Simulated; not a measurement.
# Te2Ni6O12, PBE +U: a self-consistent calculation at fixed positions

Program: an electronic-structure code (development build), plane waves with its own PAW datasets. The cell matches entry 1538359 of the Crystallography Open Database, at 1.032 times its volume per atom.

## Input

Lengths are in Å, energies in eV and positions fractional. Keys for the starting density, mixing and convergence are left out.

```yaml
crystal:
  lattice:
    - [5.15751763, 2.97769578, 9.26796721]
    - [-2.57875881, 1.48884789, 4.6339836]
    - [0.0, -2.97769578, 4.6339836]
  atoms:
    - { symbol: Te, position: [0.074, 0.148, 0.148] }
    - { symbol: Te, position: [0.574, 0.148, 0.148] }
    - { symbol: Ni, position: [0.324, 0.648, 0.648] }
    - { symbol: Ni, position: [0.824, 0.648, 0.648] }
    - { symbol: Ni, position: [0.176, 0.352, 0.352] }
    - { symbol: Ni, position: [0.676, 0.352, 0.352] }
    - { symbol: O, position: [0.222, 0.056, 0.75] }
    - { symbol: O, position: [0.722, 0.056, 0.75] }
    - { symbol: O, position: [0.375, 0.444, 0.056] }
    - { symbol: O, position: [0.875, 0.444, 0.056] }
    - { symbol: O, position: [0.028, 0.75, 0.444] }
    - { symbol: O, position: [0.528, 0.75, 0.444] }
    - { symbol: Ni, position: [0.426, 0.852, 0.852] }
    - { symbol: Ni, position: [0.926, 0.852, 0.852] }
    - { symbol: O, position: [0.278, 0.944, 0.25] }
    - { symbol: O, position: [0.778, 0.944, 0.25] }
    - { symbol: O, position: [0.125, 0.556, 0.944] }
    - { symbol: O, position: [0.625, 0.556, 0.944] }
    - { symbol: O, position: [0.472, 0.25, 0.556] }
    - { symbol: O, position: [0.972, 0.25, 0.556] }
kpoints:
  mp_grid: { grid: [2, 4, 4], shift: [0.0, 0.5, 0.5] }
magnetization:
  spin_polarized: true
scf:
  occupations: { method: fermi_dirac }
hamiltonian:
  pseudopotentials: { kind: paw }
  xc: pbe
  hubbard: { projectors: atomic, sites: [{ species: Ni, l: d, u_eff: 3.05 }] }
basis:
  ecutwfc: 420
```

## Result

- Free energy: -55788.4562 eV per cell, -2789.4228 eV per atom (its zero depends on the PAW datasets)
- Energy extrapolated to zero smearing: -55788.4504 eV per cell
- Valence electrons: 212
- k-points at the start of the run: 16
- Spin: collinear

Electrons near each atom are the smooth valence density's integral over a sphere (radii in Å: Te 1.40, Ni 1.38, O 0.95). The spheres may overlap, only waves up to 11 Å⁻¹ are summed, and the values aren't ionic charges. The spin moments are the program's own, from other spheres that don't overlap.

| Atom | Electrons | Spin moment, μB |
|---|---|---|
| Te 1 | 14.49 | 0.01 |
| Te 2 | 14.49 | 0.01 |
| Ni 3 | 17.65 | 1.57 |
| Ni 4 | 17.65 | 1.57 |
| Ni 5 | 17.77 | 1.55 |
| Ni 6 | 17.77 | 1.55 |
| O 7 | 5.69 | 0.03 |
| O 8 | 5.69 | 0.03 |
| O 9 | 5.69 | 0.03 |
| O 10 | 5.69 | 0.03 |
| O 11 | 5.69 | 0.03 |
| O 12 | 5.69 | 0.03 |
| Ni 13 | 17.76 | -1.53 |
| Ni 14 | 17.76 | -1.53 |
| O 15 | 5.67 | 0.07 |
| O 16 | 5.67 | 0.07 |
| O 17 | 5.67 | 0.07 |
| O 18 | 5.67 | 0.07 |
| O 19 | 5.67 | 0.07 |
| O 20 | 5.67 | 0.07 |

Long-wave Fourier components of the smooth valence density, as its integral over the cell times exp(-iG·r), in electrons:

| h k l | d, Å | Re | Im |
|---|---|---|---|
| 2 1 1 | 4.634 | 6.60 | 2.69 |
| 0 0 1 | 4.253 | -4.49 | 5.95 |
| 2 0 0 | 4.252 | -4.49 | 5.94 |
| 0 1 0 | 4.252 | -4.49 | 5.95 |
| 2 1 0 | 3.758 | -37.4 | 7.69 |
| 2 0 1 | 3.758 | -37.4 | 7.69 |
| 0 1 1 | 3.758 | -37.4 | 7.69 |
| 2 1 2 | 2.743 | -73.6 | -4.89 |
| 4 1 1 | 2.743 | -73.6 | -4.89 |
| 2 2 1 | 2.743 | -73.6 | -4.89 |
| 2 0 -1 | 2.579 | 67.7 | 0.13 |
| 0 1 -1 | 2.579 | 67.7 | -0.13 |
| 2 -1 0 | 2.579 | 67.7 | -0.13 |
| 4 2 1 | 2.360 | 0.51 | -8.94 |

This state isn't known to be the ground state.
